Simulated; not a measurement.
# Ho3Al8Be, r2SCAN: a self-consistent calculation at fixed positions

Program: an electronic-structure code (development build), plane waves with its own PAW datasets. The cell is a crystal's, with a point defect. It was generated, and needn't be a real material.

## Input

Lengths are in Å, energies in eV and positions fractional. Keys for the starting density, mixing and convergence are left out.

```yaml
crystal:
  lattice:
    - [6.161256, -0.00277, 0.013508]
    - [-3.083027, 5.311936, -0.019505]
    - [0.017009, -3.55716, 6.987993]
  atoms:
    - { symbol: Ho, position: [0.978813, 0.987032, 0.999635] }
    - { symbol: Al, position: [0.473742, 0.984804, 0.992508] }
    - { symbol: Be, position: [0.995486, 0.494709, 0.002277] }
    - { symbol: Al, position: [0.495888, 0.495513, 0.998092] }
    - { symbol: Ho, position: [0.219841, 0.421248, 0.663671] }
    - { symbol: Ho, position: [0.77224, 0.55396, 0.348978] }
    - { symbol: Al, position: [0.298481, 0.605765, 0.347472] }
    - { symbol: Al, position: [0.724801, 0.008286, 0.319024] }
    - { symbol: Al, position: [0.298195, 0.03976, 0.326163] }
    - { symbol: Al, position: [0.258032, 0.949433, 0.66375] }
    - { symbol: Al, position: [0.69725, 0.39224, 0.66488] }
    - { symbol: Al, position: [0.705049, 0.975394, 0.660648] }
kpoints:
  mp_grid: { grid: [4, 4, 3], shift: [0.0, 0.0, 0.0] }
magnetization:
  spin_polarized: false
scf:
  occupations: { method: fermi_dirac }
  lower_state_search: standard
hamiltonian:
  pseudopotentials: { kind: paw }
  xc: r2scan
basis:
  ecutwfc: 500
```

## Result

- Free energy: -38403.7746 eV per cell, -3200.3146 eV per atom (its zero depends on the PAW datasets)
- Energy extrapolated to zero smearing: -38403.1869 eV per cell
- Valence electrons: 89
- k-points at the start of the run: 26
- Spin: not polarised

Electrons near each atom are the smooth valence density's integral over a sphere (radii in Å: Ho 1.40, Al 1.40, Be 1.31). The spheres may overlap, only waves up to 11 Å⁻¹ are summed, and the values aren't ionic charges.

| Atom | Electrons |
|---|---|
| Ho 1 | 18.99 |
| Al 2 | 2.04 |
| Be 3 | 1.47 |
| Al 4 | 2.05 |
| Ho 5 | 19.04 |
| Ho 6 | 19.03 |
| Al 7 | 2.14 |
| Al 8 | 2.16 |
| Al 9 | 2.11 |
| Al 10 | 2.17 |
| Al 11 | 2.15 |
| Al 12 | 2.18 |

Long-wave Fourier components of the smooth valence density, as its integral over the cell times exp(-iG·r), in electrons:

| h k l | d, Å | Re | Im |
|---|---|---|---|
| 0 0 1 | 6.979 | -2.59 | 0.89 |
| 1 0 0 | 5.165 | 18.6 | 2.18 |
| 1 -1 0 | 5.159 | 22.6 | 0.39 |
| 0 1 -1 | 5.153 | 19.5 | 2.08 |
| 1 -1 1 | 4.763 | -12.8 | 3.42 |
| 1 0 -1 | 4.745 | -12.7 | 0.06 |
| 0 1 0 | 4.727 | -11.7 | -0.72 |
| 0 1 -2 | 3.737 | 35.9 | 5.04 |
| 1 0 1 | 3.736 | 36.1 | 1.69 |
| 1 -1 -1 | 3.724 | 34.5 | 0.58 |
| 0 0 2 | 3.490 | 3.11 | 0.94 |
| 1 -1 2 | 3.303 | 35.6 | -2.06 |
| 1 0 -2 | 3.290 | 36.7 | 4.27 |
| 0 1 1 | 3.281 | 37.2 | 1.96 |

This state isn't known to be the ground state.
